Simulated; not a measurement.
# Pu2O2Cl2, HSE06: a self-consistent calculation at fixed positions

Program: an electronic-structure code (development build), plane waves with its own PAW datasets. The cell is a known structure type with other elements put in, at an estimated volume. It was generated, and needn't be a real material.

## Input

Lengths are in Å, energies in eV and positions fractional. Keys for the starting density, mixing and convergence are left out.

```yaml
crystal:
  lattice:
    - [3.882602, 0.0, 0.0]
    - [0.0, 3.882602, 0.0]
    - [0.0, 0.0, 7.308597]
  atoms:
    - { symbol: Pu, position: [0.0, 0.5, 0.16] }
    - { symbol: Pu, position: [0.5, 0.0, 0.84] }
    - { symbol: O, position: [0.0, 0.0, 0.0] }
    - { symbol: O, position: [0.5, 0.5, 0.0] }
    - { symbol: Cl, position: [0.0, 0.5, 0.64] }
    - { symbol: Cl, position: [0.5, 0.0, 0.36] }
kpoints:
  mp_grid: { grid: [3, 3, 2], shift: [0, 0, 0] }
magnetization:
  spin_polarized: false
scf:
  occupations: { method: fermi_dirac }
hamiltonian:
  pseudopotentials: { kind: paw }
  xc: hse06
basis:
  ecutwfc: 420
```

## Result

The hybrid ran on the mesh above. Its free energy and density were then corrected to a 5×5×3 mesh, by adding the change that a PBE run showed between the two meshes.

- Free energy: -33439.2631 eV per cell, -5573.2105 eV per atom (its zero depends on the PAW datasets)
- Valence electrons: 58
- k-points at the start of the run: 6
- Spin: not polarised

Electrons near each atom are the smooth valence density's integral over a sphere (radii in Å: Pu 1.40, O 0.95, Cl 1.28). The spheres may overlap, only waves up to 11 Å⁻¹ are summed, and the values aren't ionic charges.

| Atom | Electrons |
|---|---|
| Pu 1 | 13.30 |
| Pu 2 | 13.30 |
| O 3 | 5.84 |
| O 4 | 5.84 |
| Cl 5 | 6.24 |
| Cl 6 | 6.24 |

Long-wave Fourier components of the smooth valence density, as the integral over the cell of the density times exp(-iG·r), in electrons:

| h k l | d, Å | Re | Im |
|---|---|---|---|
| 0 0 1 | 7.309 | 18.1 | 0.00 |
| 0 0 2 | 3.654 | 0.39 | 0.00 |
| 0 1 1 | 3.429 | 0.00 | 8.21 |
| 0 1 -1 | 3.429 | 0.00 | -8.21 |
| 1 0 1 | 3.429 | 0.00 | -8.21 |
| 1 0 -1 | 3.429 | 0.00 | 8.21 |
| 1 1 0 | 2.745 | -10.7 | 0.00 |
| 1 -1 0 | 2.745 | -10.7 | 0.00 |
| 0 1 2 | 2.661 | 0.00 | 17.1 |
| 0 1 -2 | 2.661 | 0.00 | -17.1 |
| 1 0 2 | 2.661 | 0.00 | -17.1 |
| 1 0 -2 | 2.661 | 0.00 | 17.1 |
| 1 1 1 | 2.570 | 5.17 | 0.00 |
| 1 1 -1 | 2.570 | 5.17 | 0.00 |

A later search on this cell and these settings reached a lower state, so the state above isn't the ground state.
